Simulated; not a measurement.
# O2Bi2F2Ca2, r2SCAN: a self-consistent calculation at fixed positions

Program: an electronic-structure code (development build), plane waves with its own PAW datasets. The cell is strained, with displaced atoms. It was generated, and needn't be a real material.

## Input

Lengths are in Å, energies in eV and positions fractional. Keys for the starting density, mixing and convergence are left out.

```yaml
crystal:
  lattice:
    - [2.695504, 2.688381, 0.014582]
    - [2.705002, -2.697878, -0.004355]
    - [-0.025931, -0.048014, -13.627396]
  atoms:
    - { symbol: O, position: [0.22447, 0.226365, 0.00961] }
    - { symbol: O, position: [0.749008, 0.787275, 0.015813] }
    - { symbol: Bi, position: [0.19279, 0.692528, 0.889488] }
    - { symbol: Bi, position: [0.77914, 0.241051, 0.086606] }
    - { symbol: F, position: [0.214956, 0.169814, 0.503276] }
    - { symbol: F, position: [0.749881, 0.7332, 0.524723] }
    - { symbol: Ca, position: [0.251887, 0.721859, 0.595376] }
    - { symbol: Ca, position: [0.761235, 0.249754, 0.394772] }
kpoints:
  mp_grid: { grid: [5, 5, 2], shift: [0.5, 0.5, 0.5] }
magnetization:
  spin_polarized: false
scf:
  occupations: { method: fermi_dirac }
  lower_state_search: "off"
hamiltonian:
  pseudopotentials: { kind: paw }
  xc: r2scan
basis:
  ecutwfc: 500
```

## Result

- Free energy: -31224.3538 eV per cell, -3903.0442 eV per atom (its zero depends on the PAW datasets)
- Energy extrapolated to zero smearing: -31224.3017 eV per cell
- Valence electrons: 76
- k-points at the start of the run: 25
- Spin: not polarised

Electrons near each atom are the smooth valence density's integral over a sphere (radii in Å: O 0.95, Bi 1.40, F 0.96, Ca 1.40). The spheres may overlap, only waves up to 11 Å⁻¹ are summed, and the values aren't ionic charges.

| Atom | Electrons |
|---|---|
| O 1 | 5.73 |
| O 2 | 5.74 |
| Bi 3 | 12.56 |
| Bi 4 | 13.03 |
| F 5 | 6.77 |
| F 6 | 6.79 |
| Ca 7 | 8.61 |
| Ca 8 | 8.31 |

Long-wave Fourier components of the smooth valence density, as its integral over the cell times exp(-iG·r), in electrons:

| h k l | d, Å | Re | Im |
|---|---|---|---|
| 0 0 1 | 13.627 | 6.05 | 1.56 |
| 0 0 2 | 6.814 | 37.7 | -2.40 |
| 0 0 3 | 4.542 | -3.24 | -0.23 |
| 0 1 0 | 3.820 | 0.19 | 0.09 |
| 1 0 0 | 3.807 | 7.62 | 0.61 |
| 0 1 1 | 3.681 | -20.1 | -5.42 |
| 0 1 -1 | 3.676 | 17.0 | 0.98 |
| 1 0 -1 | 3.674 | -14.2 | 0.56 |
| 1 0 1 | 3.659 | 20.3 | 2.35 |
| 0 0 4 | 3.407 | -3.39 | -12.5 |
| 0 1 2 | 3.336 | 0.82 | -4.10 |
| 1 0 -2 | 3.334 | -2.77 | -0.41 |
| 0 1 -2 | 3.329 | 5.79 | 1.17 |
| 1 0 2 | 3.312 | 9.36 | 3.47 |

This state isn't known to be the ground state.
